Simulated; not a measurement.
# Ba2S4Se, PBE: a self-consistent calculation at fixed positions

Program: an electronic-structure code (development build), plane waves with its own PAW datasets. The cell is a crystal's, with a point defect. It was generated, and needn't be a real material.

## Input

Lengths are in Å, energies in eV and positions fractional. Keys for the starting density, mixing and convergence are left out.

```yaml
crystal:
  lattice:
    - [0.033602, 5.268837, 0.062731]
    - [5.026341, -2.60143, 0.080198]
    - [-0.581281, 2.526936, -7.976769]
  atoms:
    - { symbol: Ba, position: [0.153274, 0.77338, 0.75485] }
    - { symbol: Ba, position: [0.8424, 0.226901, 0.233962] }
    - { symbol: S, position: [0.566212, 0.334248, 0.984837] }
    - { symbol: S, position: [0.202432, 0.198774, 0.526985] }
    - { symbol: S, position: [0.49033, 0.704276, 0.027534] }
    - { symbol: S, position: [0.786796, 0.791241, 0.489275] }
    - { symbol: Se, position: [0.467017, 0.364852, 0.79603] }
kpoints:
  mp_grid: { grid: [4, 4, 3], shift: [0.0, 0.0, 0.5] }
magnetization:
  spin_polarized: false
scf:
  occupations: { method: fermi_dirac }
  lower_state_search: "off"
hamiltonian:
  pseudopotentials: { kind: paw }
  xc: pbe
basis:
  ecutwfc: 420
```

## Result

- Free energy: -20979.8858 eV per cell, -2997.1265 eV per atom (its zero depends on the PAW datasets)
- Energy extrapolated to zero smearing: -20979.8027 eV per cell
- Valence electrons: 60
- k-points at the start of the run: 26
- Spin: not polarised

Electrons near each atom are the smooth valence density's integral over a sphere (radii in Å: Ba 1.40, S 1.32, Se 1.40). The spheres may overlap, only waves up to 11 Å⁻¹ are summed, and the values aren't ionic charges.

| Atom | Electrons |
|---|---|
| Ba 1 | 7.37 |
| Ba 2 | 7.30 |
| S 3 | 5.92 |
| S 4 | 5.16 |
| S 5 | 5.35 |
| S 6 | 5.13 |
| Se 7 | 15.71 |

Long-wave Fourier components of the smooth valence density, as its integral over the cell times exp(-iG·r), in electrons:

| h k l | d, Å | Re | Im |
|---|---|---|---|
| 0 0 1 | 7.991 | 5.17 | 14.6 |
| 0 1 0 | 5.021 | -8.06 | -9.64 |
| 1 0 0 | 4.579 | -12.3 | -1.13 |
| 1 -1 1 | 4.487 | 12.0 | 8.48 |
| 0 1 -1 | 4.449 | -8.13 | 5.23 |
| 1 -1 0 | 4.433 | 11.7 | -8.02 |
| 1 0 1 | 4.417 | -0.45 | -10.8 |
| 0 1 1 | 4.078 | -6.82 | -10.7 |
| 0 0 2 | 3.996 | -6.29 | 4.85 |
| 1 0 -1 | 3.641 | -21.8 | 11.3 |
| 1 -1 2 | 3.541 | 12.2 | 11.0 |
| 1 -1 -1 | 3.462 | -16.5 | -11.2 |
| 1 0 2 | 3.407 | 1.30 | -2.84 |
| 0 1 -2 | 3.284 | 0.73 | 12.0 |

This state isn't known to be the ground state.
